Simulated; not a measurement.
# In6Ho2, PBE: a self-consistent calculation at fixed positions

Program: an electronic-structure code (development build), plane waves with its own PAW datasets. The cell is strained, with displaced atoms. It was generated, and needn't be a real material.

## Input

Lengths are in Å, energies in eV and positions fractional. Keys for the starting density, mixing and convergence are left out.

```yaml
crystal:
  lattice:
    - [4.719463, -0.172955, -4.633936]
    - [-0.06561, 4.540389, 0.107345]
    - [4.687721, 0.041735, 4.602194]
  atoms:
    - { symbol: In, position: [0.242852, 0.503186, 0.755532] }
    - { symbol: In, position: [0.775161, 0.500786, 0.242846] }
    - { symbol: In, position: [0.004376, 0.971214, 0.501808] }
    - { symbol: In, position: [0.531421, 0.994865, 0.99476] }
    - { symbol: In, position: [0.257149, 0.52442, 0.279836] }
    - { symbol: In, position: [0.745629, 0.46332, 0.741516] }
    - { symbol: Ho, position: [0.97493, 0.992668, 0.996566] }
    - { symbol: Ho, position: [0.500703, 0.00604, 0.485237] }
kpoints:
  mp_grid: { grid: [3, 4, 3], shift: [0.5, 0.5, 0.5] }
magnetization:
  spin_polarized: false
scf:
  occupations: { method: fermi_dirac }
  lower_state_search: "off"
hamiltonian:
  pseudopotentials: { kind: paw }
  xc: pbe
basis:
  ecutwfc: 420
```

## Result

- Free energy: -56223.8990 eV per cell, -7027.9874 eV per atom (its zero depends on the PAW datasets)
- Energy extrapolated to zero smearing: -56223.2007 eV per cell
- Valence electrons: 120
- k-points at the start of the run: 18
- Spin: not polarised

Electrons near each atom are the smooth valence density's integral over a sphere (radii in Å: In 1.40, Ho 1.40). The spheres may overlap, only waves up to 11 Å⁻¹ are summed, and the values aren't ionic charges.

| Atom | Electrons |
|---|---|
| In 1 | 11.45 |
| In 2 | 11.52 |
| In 3 | 11.49 |
| In 4 | 11.49 |
| In 5 | 11.48 |
| In 6 | 11.50 |
| Ho 7 | 19.02 |
| Ho 8 | 19.00 |

Long-wave Fourier components of the smooth valence density, as its integral over the cell times exp(-iG·r), in electrons:

| h k l | d, Å | Re | Im |
|---|---|---|---|
| 1 0 0 | 6.606 | 1.46 | 4.85 |
| 0 0 1 | 6.568 | -1.74 | -0.66 |
| 1 0 1 | 4.702 | 14.0 | 7.13 |
| 1 0 -1 | 4.614 | 14.1 | 5.51 |
| 0 1 0 | 4.535 | 14.0 | 1.75 |
| 1 -1 0 | 3.835 | -4.83 | 1.64 |
| 0 1 1 | 3.756 | 4.76 | -0.88 |
| 0 1 -1 | 3.708 | -1.57 | 0.57 |
| 1 1 0 | 3.649 | 2.07 | 6.78 |
| 1 -1 -1 | 3.313 | 13.2 | 3.09 |
| 1 -1 1 | 3.311 | 12.5 | 5.92 |
| 2 0 0 | 3.303 | 11.5 | 2.90 |
| 0 0 2 | 3.284 | 12.8 | 5.58 |
| 1 1 1 | 3.219 | 11.1 | 4.30 |

This state isn't known to be the ground state.
